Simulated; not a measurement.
# Li4Mn2Tl2O8, PBE: a self-consistent calculation at fixed positions

Program: an electronic-structure code (development build), plane waves with its own PAW datasets. The cell is a known structure type with other elements put in, then strained and with its atoms displaced. It was generated, and needn't be a real material.

## Input

Lengths are in Å, energies in eV and positions fractional. Keys for the starting density, mixing and convergence are left out.

```yaml
crystal:
  lattice:
    - [6.839618, -0.031183, 0.022148]
    - [-0.026513, 5.786073, 0.001079]
    - [0.01743, 0.000999, 5.404911]
  atoms:
    - { symbol: Li, position: [0.748406, 0.849327, 0.001194] }
    - { symbol: Li, position: [0.739851, 0.164159, 0.486797] }
    - { symbol: Li, position: [0.245322, 0.827506, 0.005695] }
    - { symbol: Li, position: [0.242221, 0.169595, 0.499348] }
    - { symbol: Mn, position: [0.475555, 0.338312, 0.99605] }
    - { symbol: Mn, position: [0.981395, 0.6617, 0.487239] }
    - { symbol: Tl, position: [0.002423, 0.327512, 0.004327] }
    - { symbol: Tl, position: [0.478841, 0.660157, 0.46493] }
    - { symbol: O, position: [0.496401, 0.696081, 0.174558] }
    - { symbol: O, position: [0.010419, 0.334554, 0.62923] }
    - { symbol: O, position: [0.499132, 0.39804, 0.561002] }
    - { symbol: O, position: [0.985577, 0.613642, 0.082526] }
    - { symbol: O, position: [0.796576, 0.153691, 0.094943] }
    - { symbol: O, position: [0.719234, 0.808666, 0.578362] }
    - { symbol: O, position: [0.21866, 0.190553, 0.100292] }
    - { symbol: O, position: [0.292725, 0.809548, 0.605181] }
kpoints:
  mp_grid: { grid: [3, 3, 4], shift: [0.0, 0.0, 0.0] }
magnetization:
  spin_polarized: false
scf:
  occupations: { method: fermi_dirac }
  lower_state_search: "off"
hamiltonian:
  pseudopotentials: { kind: paw }
  xc: pbe
basis:
  ecutwfc: 420
```

## Result

- Free energy: -36017.9499 eV per cell, -2251.1219 eV per atom (its zero depends on the PAW datasets)
- Energy extrapolated to zero smearing: -36017.6197 eV per cell
- Valence electrons: 116
- k-points at the start of the run: 19
- Spin: not polarised

Electrons near each atom are the smooth valence density's integral over a sphere (radii in Å: Li 1.40, Mn 1.40, Tl 1.40, O 0.95). The spheres may overlap, only waves up to 11 Å⁻¹ are summed, and the values aren't ionic charges.

| Atom | Electrons |
|---|---|
| Li 1 | 3.16 |
| Li 2 | 2.83 |
| Li 3 | 2.85 |
| Li 4 | 2.97 |
| Mn 5 | 13.97 |
| Mn 6 | 14.11 |
| Tl 7 | 13.31 |
| Tl 8 | 14.64 |
| O 9 | 6.03 |
| O 10 | 5.63 |
| O 11 | 5.98 |
| O 12 | 5.85 |
| O 13 | 5.77 |
| O 14 | 5.66 |
| O 15 | 5.81 |
| O 16 | 5.82 |

Long-wave Fourier components of the smooth valence density, as its integral over the cell times exp(-iG·r), in electrons:

| h k l | d, Å | Re | Im |
|---|---|---|---|
| 1 0 0 | 6.839 | 0.35 | -2.13 |
| 0 1 0 | 5.786 | -23.6 | 0.83 |
| 0 0 1 | 5.405 | -1.48 | -5.47 |
| 1 -1 0 | 4.437 | 3.27 | 4.95 |
| 1 1 0 | 4.397 | -2.84 | -0.45 |
| 1 0 1 | 4.254 | 2.38 | -0.51 |
| 1 0 -1 | 4.227 | 0.47 | -3.67 |
| 0 1 1 | 3.950 | 5.17 | -31.1 |
| 0 1 -1 | 3.949 | 0.57 | -32.3 |
| 1 -1 1 | 3.436 | 4.46 | -0.57 |
| 1 -1 -1 | 3.423 | 0.03 | 2.99 |
| 2 0 0 | 3.420 | 30.5 | 9.17 |
| 1 1 1 | 3.419 | -0.93 | 1.26 |
| 1 1 -1 | 3.404 | 1.24 | 2.54 |

This state isn't known to be the ground state.
